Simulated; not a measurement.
# Cs2Ni2Br6, PBE: a self-consistent calculation at fixed positions

Program: an electronic-structure code (development build), plane waves with its own PAW datasets. The cell is a slab in vacuum. It was generated, and needn't be a real material.

## Input

Lengths are in Å, energies in eV and positions fractional. Keys for the starting density, mixing and convergence are left out.

```yaml
crystal:
  lattice:
    - [6.112372, 0.0, 0.0]
    - [0.011963, 7.386525, 0.0]
    - [0.0, 0.0, 22.33649553]
  atoms:
    - { symbol: Cs, position: [0.758182, 0.880131, 0.61471308] }
    - { symbol: Cs, position: [0.247454, 0.411752, 0.52336508] }
    - { symbol: Ni, position: [0.023828, 0.848067, 0.4187902] }
    - { symbol: Ni, position: [0.483339, 0.902551, 0.42520729] }
    - { symbol: Br, position: [0.264366, 0.88742, 0.51522178] }
    - { symbol: Br, position: [0.768857, 0.657021, 0.46938615] }
    - { symbol: Br, position: [0.231878, 0.660383, 0.38054313] }
    - { symbol: Br, position: [0.774075, 0.398419, 0.61945687] }
    - { symbol: Br, position: [0.302459, 0.151956, 0.38774975] }
    - { symbol: Br, position: [0.771063, 0.141472, 0.4622374] }
kpoints:
  mp_grid: { grid: [3, 3, 1], shift: [0.5, 0.0, 0.0] }
magnetization:
  spin_polarized: false
scf:
  occupations: { method: fermi_dirac }
  lower_state_search: "off"
hamiltonian:
  pseudopotentials: { kind: paw }
  xc: pbe
efield:
  axis: 3
  dipole_correction: true
basis:
  ecutwfc: 420
```

## Result

- Free energy: -39726.8283 eV per cell, -3972.6828 eV per atom (its zero depends on the PAW datasets)
- Energy extrapolated to zero smearing: -39726.6470 eV per cell
- Valence electrons: 96
- k-points at the start of the run: 5
- Spin: not polarised

Electrons near each atom are the smooth valence density's integral over a sphere (radii in Å: Cs 1.40, Ni 1.38, Br 1.40). The spheres may overlap, only waves up to 11 Å⁻¹ are summed, and the values aren't ionic charges.

| Atom | Electrons |
|---|---|
| Cs 1 | 6.67 |
| Cs 2 | 6.69 |
| Ni 3 | 17.60 |
| Ni 4 | 17.37 |
| Br 5 | 6.13 |
| Br 6 | 6.07 |
| Br 7 | 6.30 |
| Br 8 | 6.05 |
| Br 9 | 6.05 |
| Br 10 | 6.00 |

Long-wave Fourier components of the smooth valence density, as the integral over the cell of the density times exp(-iG·r), in electrons:

| h k l | d, Å | Re | Im |
|---|---|---|---|
| 0 0 1 | 22.337 | -82.5 | -16.5 |
| 0 0 2 | 11.168 | 48.8 | 29.3 |
| 0 0 3 | 7.446 | -10.7 | -35.2 |
| 0 1 0 | 7.386 | 23.1 | 25.3 |
| 0 1 1 | 7.013 | -9.54 | -34.0 |
| 0 1 -1 | 7.013 | -31.2 | -10.1 |
| 0 1 2 | 6.161 | -5.61 | 34.2 |
| 0 1 -2 | 6.161 | 31.4 | -7.16 |
| 1 0 0 | 6.112 | 0.97 | -3.71 |
| 1 0 1 | 5.896 | -14.1 | 4.47 |
| 1 0 -1 | 5.896 | 13.0 | 3.09 |
| 0 0 4 | 5.584 | -17.0 | 32.8 |
| 1 0 2 | 5.362 | 17.6 | -4.71 |
| 1 0 -2 | 5.362 | -18.4 | -2.76 |

This state isn't known to be the ground state. Spin polarisation was switched off, and a magnetic state may lie much lower.
